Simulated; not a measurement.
# SiOH4, PBE: a self-consistent calculation at fixed positions

Program: an electronic-structure code (development build), plane waves with its own PAW datasets. The system is an isolated atom, molecule or cluster in a periodic box.

## Input

Lengths are in Å, energies in eV and positions fractional. Keys for the starting density, mixing and convergence are left out.

```yaml
crystal:
  lattice:
    - [12.572369, 0.0, 0.0]
    - [0.0, 12.253181, 0.0]
    - [0.0, 0.0, 11.789405]
  atoms:
    - { symbol: Si, position: [0.489219782, 0.531456548, 0.477671316] }
    - { symbol: O, position: [0.539770746, 0.394264708, 0.45798515] }
    - { symbol: H, position: [0.545452742, 0.605735292, 0.409774446] }
    - { symbol: H, position: [0.384255099, 0.536782524, 0.451877277] }
    - { symbol: H, position: [0.516195824, 0.557817822, 0.590225554] }
    - { symbol: H, position: [0.615744901, 0.399836212, 0.417915874] }
kpoints:
  mp_grid: { grid: [1, 1, 1], shift: [0.0, 0.0, 0.0] }
magnetization:
  spin_polarized: false
scf:
  occupations: { method: fixed }
  lower_state_search: "off"
hamiltonian:
  pseudopotentials: { kind: paw }
  xc: pbe
basis:
  ecutwfc: 420
```

## Result

- Free energy: -1266.4473 eV per cell, -211.0745 eV per atom (its zero depends on the PAW datasets)
- Valence electrons: 14
- k-points at the start of the run: 1
- Spin: not polarised

Electrons near each atom are the smooth valence density's integral over a sphere (radii in Å: Si 1.40, O 0.95, H 0.66). The spheres may overlap, only waves up to 11 Å⁻¹ are summed, and the values aren't ionic charges.

| Atom | Electrons |
|---|---|
| Si 1 | 4.49 |
| O 2 | 5.74 |
| H 3 | 0.78 |
| H 4 | 0.81 |
| H 5 | 0.78 |
| H 6 | 0.83 |

Long-wave Fourier components of the smooth valence density, as its integral over the cell times exp(-iG·r), in electrons:

| h k l | d, Å | Re | Im |
|---|---|---|---|
| 1 0 0 | 12.572 | -12.8 | 1.54 |
| 0 1 0 | 12.253 | -11.6 | -2.40 |
| 0 0 1 | 11.789 | -12.7 | -2.76 |
| 1 1 0 | 8.775 | 11.8 | 1.20 |
| 1 -1 0 | 8.775 | 9.44 | -3.30 |
| 1 0 1 | 8.600 | 12.2 | 1.09 |
| 1 0 -1 | 8.600 | 11.2 | -3.84 |
| 0 1 1 | 8.496 | 9.67 | 4.53 |
| 0 1 -1 | 8.496 | 11.4 | 0.19 |
| 1 1 1 | 7.039 | -10.3 | -3.54 |
| 1 1 -1 | 7.039 | -11.3 | 0.95 |
| 1 -1 1 | 7.039 | -9.70 | 1.56 |
| 1 -1 -1 | 7.039 | -7.38 | 4.74 |
| 2 0 0 | 6.286 | 9.91 | -2.95 |

This state isn't known to be the ground state.
